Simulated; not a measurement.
# CrS2Li, r2SCAN0: a self-consistent calculation at fixed positions

Program: an electronic-structure code (development build), plane waves with its own PAW datasets. The cell matches entry 4344371 of the Crystallography Open Database, at 1.028 times its volume per atom.

## Input

Lengths are in Å, energies in eV and positions fractional. Keys for the starting density, mixing and convergence are left out.

```yaml
crystal:
  lattice:
    - [3.48778278, 0.0, 0.0]
    - [-1.74389139, 3.02050466, 0.0]
    - [0.0, 0.0, 6.07536236]
  atoms:
    - { symbol: Cr, position: [0.0, 0.0, 0.0], spin: 3.0 }
    - { symbol: S, position: [0.3333, 0.6667, 0.2247] }
    - { symbol: S, position: [0.6667, 0.3333, 0.7753] }
    - { symbol: Li, position: [0.0, 0.0, 0.5] }
kpoints:
  mp_grid: { grid: [4, 4, 2], shift: [0, 0, 0] }
magnetization:
  spin_polarized: true
scf:
  occupations: { method: fermi_dirac, width: 0.0199 }
hamiltonian:
  pseudopotentials: { kind: paw }
  xc: r2scan0
basis:
  ecutwfc: 500
```

## Result

The hybrid ran on the mesh above. Its free energy and density were then corrected to a 6×6×3 mesh, by adding the change that an r2SCAN run showed between the two meshes.

- Free energy: -5402.8916 eV per cell, -1350.7229 eV per atom (its zero depends on the PAW datasets)
- Valence electrons: 29
- k-points at the start of the run: 14
- Spin: collinear
- Total spin moment of the cell: about 3.0 μB

Electrons near each atom are the smooth valence density's integral over a sphere (radii in Å: Cr 1.40, S 1.32, Li 1.40). The spheres may overlap, only waves up to 11 Å⁻¹ are summed, and the values aren't ionic charges. The spin moments are the program's own, from other spheres that don't overlap.

| Atom | Electrons | Spin moment, μB |
|---|---|---|
| Cr 1 | 13.27 | 2.88 |
| S 2 | 5.49 | -0.08 |
| S 3 | 5.49 | -0.08 |
| Li 4 | 2.70 | 0.00 |

Long-wave Fourier components of the smooth valence density, as its integral over the cell times exp(-iG·r), in electrons:

| h k l | d, Å | Re | Im |
|---|---|---|---|
| 0 0 1 | 6.075 | 11.4 | 0.00 |
| 0 0 2 | 3.038 | 6.02 | 0.00 |
| 1 -1 0 | 3.021 | 8.47 | 0.00 |
| 0 1 0 | 3.021 | 8.47 | 0.00 |
| 1 0 0 | 3.021 | 8.47 | 0.00 |
| 1 -1 1 | 2.705 | 10.3 | 0.00 |
| 1 -1 -1 | 2.705 | 2.84 | 0.00 |
| 1 0 1 | 2.705 | 2.83 | 0.00 |
| 1 0 -1 | 2.705 | 10.3 | 0.00 |
| 0 1 1 | 2.705 | 10.3 | 0.00 |
| 0 1 -1 | 2.705 | 2.83 | 0.00 |
| 1 -1 2 | 2.142 | 10.2 | 0.00 |
| 1 -1 -2 | 2.142 | 9.02 | 0.00 |
| 1 0 2 | 2.142 | 9.01 | 0.00 |

This state isn't known to be the ground state. A hybrid can settle in a wrong state on a partly filled d or f shell, so these values are doubtful.
